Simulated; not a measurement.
# Ni2S2, PBE with spin-orbit coupling: a self-consistent calculation at fixed positions

Program: an electronic-structure code (development build), plane waves with its own PAW datasets. The cell is a known structure type with other elements put in, at an estimated volume. It was generated, and needn't be a real material.

## Input

Lengths are in Å, energies in eV and positions fractional. Keys for the starting density, mixing and convergence are left out.

```yaml
crystal:
  lattice:
    - [3.176244, 0.0, 0.0]
    - [-1.588122, 2.75071, 0.0]
    - [0.0, 0.0, 6.142599]
  atoms:
    - { symbol: Ni, position: [0.3333, 0.6667, 0.25], spin: 1.2, spin_axis: [0.0, 0.0, 1.0] }
    - { symbol: Ni, position: [0.6666, 0.3333, 0.75], spin: 1.2, spin_axis: [0.99986, 0.0, -0.0169] }
    - { symbol: S, position: [0.0, 0.0, 0.0] }
    - { symbol: S, position: [0.0, 0.0, 0.5] }
kpoints:
  mp_grid: { grid: [6, 6, 3], shift: [0.0, 0.0, 0.5] }
magnetization:
  noncollinear: true
  spin_orbit: true
scf:
  occupations: { method: gaussian, width: 0.0466 }
hamiltonian:
  pseudopotentials: { kind: paw_fr }
  xc: pbe
basis:
  ecutwfc: 420
```

## Result

The moments were held by a constraint that the input above leaves out: spin_locking {"lock_directions": true}.

- Free energy: -13484.3122 eV per cell, -3371.0781 eV per atom (its zero depends on the PAW datasets)
- Energy extrapolated to zero smearing: -13484.3099 eV per cell
- Valence electrons: 48
- k-points at the start of the run: 108
- Spin: spinor wavefunctions
- Total spin moment of the cell: about (0.1, 0.0, 0.1) μB

Electrons near each atom are the smooth valence density's integral over a sphere (radii in Å: Ni 1.38, S 1.32). The spheres may overlap, only waves up to 11 Å⁻¹ are summed, and the values aren't ionic charges. The spin moments are the program's own, under a smooth weight round each atom that overlaps its neighbours', so an atom can show some of a neighbour's spin and they needn't add up to the total.

| Atom | Electrons | Spin moment (x, y, z), μB |
|---|---|---|
| Ni 1 | 17.75 | 0.00, 0.00, 0.04 |
| Ni 2 | 17.75 | 0.05, 0.00, 0.00 |
| S 3 | 5.42 | 0.00, 0.00, 0.00 |
| S 4 | 5.42 | 0.00, 0.00, 0.00 |

Long-wave Fourier components of the smooth valence density, as its integral over the cell times exp(-iG·r), in electrons:

| h k l | d, Å | Re | Im |
|---|---|---|---|
| 0 0 2 | 3.071 | -22.1 | 0.00 |
| 0 1 0 | 2.751 | -8.63 | 0.00 |
| 1 0 0 | 2.751 | -8.64 | 0.00 |
| 1 -1 0 | 2.751 | -8.64 | 0.00 |
| 0 1 1 | 2.510 | 21.4 | 0.00 |
| 0 1 -1 | 2.510 | -21.4 | 0.00 |
| 1 0 1 | 2.510 | -21.4 | -0.01 |
| 1 0 -1 | 2.510 | 21.4 | 0.01 |
| 1 -1 1 | 2.510 | 21.4 | 0.01 |
| 1 -1 -1 | 2.510 | -21.4 | -0.01 |
| 0 1 2 | 2.049 | 12.5 | 0.00 |
| 0 1 -2 | 2.049 | 12.5 | 0.00 |
| 1 0 2 | 2.049 | 12.5 | 0.00 |
| 1 0 -2 | 2.049 | 12.5 | 0.00 |
